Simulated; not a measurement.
# HoAs, r2SCAN: a self-consistent calculation at fixed positions

Program: an electronic-structure code (development build), plane waves with its own PAW datasets. The cell is a known structure type with other elements put in, at an estimated volume. It was generated, and needn't be a real material.

## Input

Lengths are in Å, energies in eV and positions fractional. Keys for the starting density, mixing and convergence are left out.

```yaml
crystal:
  lattice:
    - [0.0, 2.892783, 2.892783]
    - [2.892783, 0.0, 2.892783]
    - [2.892783, 2.892783, 0.0]
  atoms:
    - { symbol: Ho, position: [0.0, 0.0, 0.0] }
    - { symbol: As, position: [0.5, 0.5, 0.5] }
kpoints:
  mp_grid: { grid: [5, 5, 5], shift: [0.0, 0.0, 0.0] }
magnetization:
  spin_polarized: false
scf:
  occupations: { method: fermi_dirac }
  lower_state_search: standard
hamiltonian:
  pseudopotentials: { kind: paw }
  xc: r2scan
basis:
  ecutwfc: 500
```

## Result

- Free energy: -16195.6548 eV per cell, -8097.8274 eV per atom (its zero depends on the PAW datasets)
- Energy extrapolated to zero smearing: -16195.4764 eV per cell
- Valence electrons: 36
- k-points at the start of the run: 63 (the crystal's symmetry wasn't imposed)
- Spin: not polarised

Electrons near each atom are the smooth valence density's integral over a sphere (radii in Å: Ho 1.40, As 1.40). The spheres may overlap, only waves up to 11 Å⁻¹ are summed, and the values aren't ionic charges.

| Atom | Electrons |
|---|---|
| Ho 1 | 18.85 |
| As 2 | 14.25 |

Long-wave Fourier components of the smooth valence density, as its integral over the cell times exp(-iG·r), in electrons:

| h k l | d, Å | Re | Im |
|---|---|---|---|
| 0 0 1 | 3.340 | 3.60 | 0.00 |
| 0 1 0 | 3.340 | 3.60 | 0.00 |
| 1 0 0 | 3.340 | 3.60 | 0.00 |
| 1 1 1 | 3.340 | 3.60 | 0.00 |
| 0 1 1 | 2.893 | 23.0 | 0.00 |
| 1 0 1 | 2.893 | 23.0 | 0.00 |
| 1 1 0 | 2.893 | 23.0 | 0.00 |
| 0 1 -1 | 2.046 | 16.9 | 0.00 |
| 1 0 -1 | 2.046 | 16.9 | 0.00 |
| 1 1 2 | 2.046 | 16.9 | 0.00 |
| 1 2 1 | 2.046 | 16.9 | 0.00 |
| 1 -1 0 | 2.046 | 16.9 | 0.00 |
| 2 1 1 | 2.046 | 16.9 | 0.00 |
| 0 1 2 | 1.744 | 1.72 | 0.00 |

This state isn't known to be the ground state.
